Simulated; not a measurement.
# Ru2Cl6, LDA: a self-consistent calculation at fixed positions

Program: an electronic-structure code (development build), plane waves with its own PAW datasets. The cell is a known structure type with other elements put in, at an estimated volume. It was generated, and needn't be a real material.

## Input

Lengths are in Å, energies in eV and positions fractional. Keys for the starting density, mixing and convergence are left out.

```yaml
crystal:
  lattice:
    - [6.40698239, 0.0, 0.0]
    - [-3.2034917, 5.54861409, 0.0]
    - [0.0, 0.0, 6.89011481]
  atoms:
    - { symbol: Ru, position: [0.3333, 0.6667, 0.25], spin: 2, spin_axis: [0.0, 0.0, 1.0] }
    - { symbol: Ru, position: [0.6666, 0.3333, 0.75], spin: -2, spin_axis: [0.0, 0.0, 1.0] }
    - { symbol: Cl, position: [0.3333, 0.0, 0.25] }
    - { symbol: Cl, position: [0.3333, 0.3333, 0.75] }
    - { symbol: Cl, position: [0.0, 0.3333, 0.25] }
    - { symbol: Cl, position: [0.6667, 0.0, 0.75] }
    - { symbol: Cl, position: [0.6667, 0.6667, 0.25] }
    - { symbol: Cl, position: [0.0, 0.6667, 0.75] }
kpoints:
  mp_grid: { grid: [3, 3, 3], shift: [0.0, 0.0, 0.5] }
magnetization:
  noncollinear: true
  spin_orbit: false
scf:
  occupations: { method: fermi_dirac }
hamiltonian:
  pseudopotentials: { kind: paw }
  xc: lda
basis:
  ecutwfc: 420
```

## Result

- Free energy: -17778.9675 eV per cell, -2222.3709 eV per atom (its zero depends on the PAW datasets)
- Energy extrapolated to zero smearing: -17778.7563 eV per cell
- Valence electrons: 74
- k-points at the start of the run: 18
- Spin: spinor wavefunctions
- Total spin moment of the cell: about (0.0, 0.0, -2.8) μB

Electrons near each atom are the smooth valence density's integral over a sphere (radii in Å: Ru 1.40, Cl 1.28). The spheres may overlap, only waves up to 11 Å⁻¹ are summed, and the values aren't ionic charges. The spin moments are the program's own, under a smooth weight round each atom that overlaps its neighbours', so an atom can show some of a neighbour's spin and they needn't add up to the total.

| Atom | Electrons | Spin moment (x, y, z), μB |
|---|---|---|
| Ru 1 | 15.34 | 0.00, 0.00, -0.87 |
| Ru 2 | 15.34 | 0.00, 0.00, -0.87 |
| Cl 3 | 6.22 | 0.00, 0.00, -0.10 |
| Cl 4 | 6.22 | 0.00, 0.00, -0.10 |
| Cl 5 | 6.22 | 0.00, 0.00, -0.10 |
| Cl 6 | 6.22 | 0.00, 0.00, -0.10 |
| Cl 7 | 6.22 | 0.00, 0.00, -0.10 |
| Cl 8 | 6.22 | 0.00, 0.00, -0.10 |

Long-wave Fourier components of the smooth valence density, as the integral over the cell of the density times exp(-iG·r), in electrons:

| h k l | d, Å | Re | Im |
|---|---|---|---|
| 0 1 0 | 5.549 | -13.5 | 0.00 |
| 1 -1 0 | 5.549 | -13.5 | 0.00 |
| 1 0 0 | 5.549 | -13.5 | 0.00 |
| 0 1 1 | 4.322 | 21.1 | 0.00 |
| 0 1 -1 | 4.322 | -21.1 | 0.00 |
| 1 -1 1 | 4.322 | 21.1 | 0.01 |
| 1 -1 -1 | 4.322 | -21.1 | -0.01 |
| 1 0 1 | 4.322 | -21.1 | -0.01 |
| 1 0 -1 | 4.322 | 21.1 | 0.01 |
| 0 0 2 | 3.445 | -45.0 | 0.00 |
| 1 -2 0 | 3.204 | 9.08 | 0.01 |
| 1 1 0 | 3.204 | 9.08 | 0.01 |
| 2 -1 0 | 3.204 | 9.08 | 0.01 |
| 0 1 2 | 2.927 | 9.29 | 0.00 |

This state isn't known to be the ground state.
